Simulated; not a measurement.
# Mo2C3Lu2, a composed functional: a self-consistent calculation at fixed positions

Program: an electronic-structure code (development build), plane waves with its own PAW datasets. The cell is a known structure type with other elements put in, at an estimated volume. It was generated, and needn't be a real material.

## Input

Lengths are in Å, energies in eV and positions fractional. Keys for the starting density, mixing and convergence are left out.

```yaml
crystal:
  lattice:
    - [0.0, 3.310325, 0.0]
    - [5.782163, -1.655162, 0.0]
    - [2.046833, 0.0, -5.25526]
  atoms:
    - { symbol: Mo, position: [0.1516, 0.3032, 0.6722] }
    - { symbol: Mo, position: [0.8484, 0.6968, 0.3278] }
    - { symbol: C, position: [0.0, 0.0, 0.0] }
    - { symbol: Lu, position: [0.3896, 0.7792, 0.8278] }
    - { symbol: Lu, position: [0.6104, 0.2208, 0.1722] }
    - { symbol: C, position: [0.7511, 0.5022, 0.7382] }
    - { symbol: C, position: [0.2489, 0.4978, 0.2618] }
kpoints:
  mp_grid: { grid: [6, 4, 4], shift: [0.5, 0.5, 0.5] }
magnetization:
  spin_polarized: false
scf:
  occupations: { method: fermi_dirac }
  lower_state_search: "off"
hamiltonian:
  pseudopotentials: { kind: paw }
  xc: { exchange: r2scan, correlation: pbe }
basis:
  ecutwfc: 500
```

## Result

- Free energy: -40175.9082 eV per cell, -5739.4155 eV per atom (its zero depends on the PAW datasets)
- Energy extrapolated to zero smearing: -40175.8701 eV per cell
- Valence electrons: 90
- k-points at the start of the run: 48
- Spin: not polarised

Electrons near each atom are the smooth valence density's integral over a sphere (radii in Å: Mo 1.40, C 1.06, Lu 1.40). The spheres may overlap, only waves up to 11 Å⁻¹ are summed, and the values aren't ionic charges.

| Atom | Electrons |
|---|---|
| Mo 1 | 12.97 |
| Mo 2 | 12.97 |
| C 3 | 3.97 |
| Lu 4 | 23.03 |
| Lu 5 | 23.03 |
| C 6 | 3.95 |
| C 7 | 3.95 |

Long-wave Fourier components of the smooth valence density, as its integral over the cell times exp(-iG·r), in electrons:

| h k l | d, Å | Re | Im |
|---|---|---|---|
| 0 1 0 | 5.388 | -2.96 | 0.00 |
| 0 0 1 | 5.255 | 12.7 | 0.00 |
| 0 1 1 | 4.713 | -7.97 | 0.00 |
| 0 1 -1 | 3.223 | 25.9 | 0.00 |
| 1 -1 0 | 3.164 | -15.3 | 0.00 |
| 1 0 0 | 3.164 | -15.3 | 0.00 |
| 0 2 1 | 2.854 | -25.7 | 0.00 |
| 1 -1 -1 | 2.848 | 11.0 | 0.00 |
| 1 0 1 | 2.848 | 11.0 | 0.00 |
| 0 1 2 | 2.795 | -32.0 | 0.00 |
| 0 2 0 | 2.694 | -34.2 | 0.00 |
| 0 0 2 | 2.628 | -27.0 | 0.00 |
| 1 0 -1 | 2.592 | -35.8 | 0.00 |
| 1 -1 1 | 2.592 | -35.8 | 0.00 |

This state isn't known to be the ground state.
